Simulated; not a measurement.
# Yb4S6, PBE: a self-consistent calculation at fixed positions

Program: an electronic-structure code (development build), plane waves with its own PAW datasets. The cell is strained, with displaced atoms. It was generated, and needn't be a real material.

## Input

Lengths are in Å, energies in eV and positions fractional. Keys for the starting density, mixing and convergence are left out.

```yaml
crystal:
  lattice:
    - [3.020463, -5.914865, -0.110972]
    - [3.017558, -2.230638, -5.649779]
    - [7.102823, 0.118598, 0.085177]
  atoms:
    - { symbol: Yb, position: [0.661539, 0.667814, 0.046975] }
    - { symbol: Yb, position: [0.857024, 0.849107, 0.43381] }
    - { symbol: Yb, position: [0.338661, 0.373242, 0.933423] }
    - { symbol: Yb, position: [0.151546, 0.163201, 0.557333] }
    - { symbol: S, position: [0.046808, 0.745521, 0.769504] }
    - { symbol: S, position: [0.470613, 0.041931, 0.734676] }
    - { symbol: S, position: [0.734591, 0.435353, 0.765243] }
    - { symbol: S, position: [0.941879, 0.260578, 0.24689] }
    - { symbol: S, position: [0.552704, 0.952686, 0.249917] }
    - { symbol: S, position: [0.238248, 0.532943, 0.258253] }
kpoints:
  mp_grid: { grid: [4, 3, 3], shift: [0.5, 0.0, 0.0] }
magnetization:
  spin_polarized: false
scf:
  occupations: { method: fermi_dirac }
  lower_state_search: "off"
hamiltonian:
  pseudopotentials: { kind: paw }
  xc: pbe
basis:
  ecutwfc: 420
```

## Result

- Free energy: -60608.0375 eV per cell, -6060.8038 eV per atom (its zero depends on the PAW datasets)
- Energy extrapolated to zero smearing: -60607.6708 eV per cell
- Valence electrons: 132
- k-points at the start of the run: 18
- Spin: not polarised

Electrons near each atom are the smooth valence density's integral over a sphere (radii in Å: Yb 1.40, S 1.32). The spheres may overlap, only waves up to 11 Å⁻¹ are summed, and the values aren't ionic charges.

| Atom | Electrons |
|---|---|
| Yb 1 | 22.08 |
| Yb 2 | 22.06 |
| Yb 3 | 22.13 |
| Yb 4 | 22.07 |
| S 5 | 5.45 |
| S 6 | 5.45 |
| S 7 | 5.39 |
| S 8 | 5.35 |
| S 9 | 5.45 |
| S 10 | 5.42 |

Long-wave Fourier components of the smooth valence density, as the integral over the cell of the density times exp(-iG·r), in electrons:

| h k l | d, Å | Re | Im |
|---|---|---|---|
| 0 0 1 | 6.152 | 0.89 | 1.29 |
| 0 1 0 | 5.628 | -2.28 | 1.58 |
| 1 0 0 | 5.481 | 2.75 | 0.37 |
| 1 1 1 | 5.467 | 0.53 | 2.20 |
| 1 1 0 | 5.047 | -32.0 | 3.91 |
| 0 1 1 | 4.843 | -23.6 | 1.69 |
| 1 0 1 | 4.831 | -20.9 | -0.73 |
| 0 1 -1 | 3.692 | -57.5 | 7.72 |
| 1 0 -1 | 3.614 | -55.6 | 4.63 |
| 1 1 2 | 3.524 | -61.3 | 0.97 |
| 1 2 1 | 3.386 | 59.9 | -10.6 |
| 1 -1 0 | 3.325 | 59.1 | 5.23 |
| 2 1 1 | 3.318 | 59.9 | -4.82 |
| 1 1 -1 | 3.196 | -1.19 | -0.88 |

This state isn't known to be the ground state.
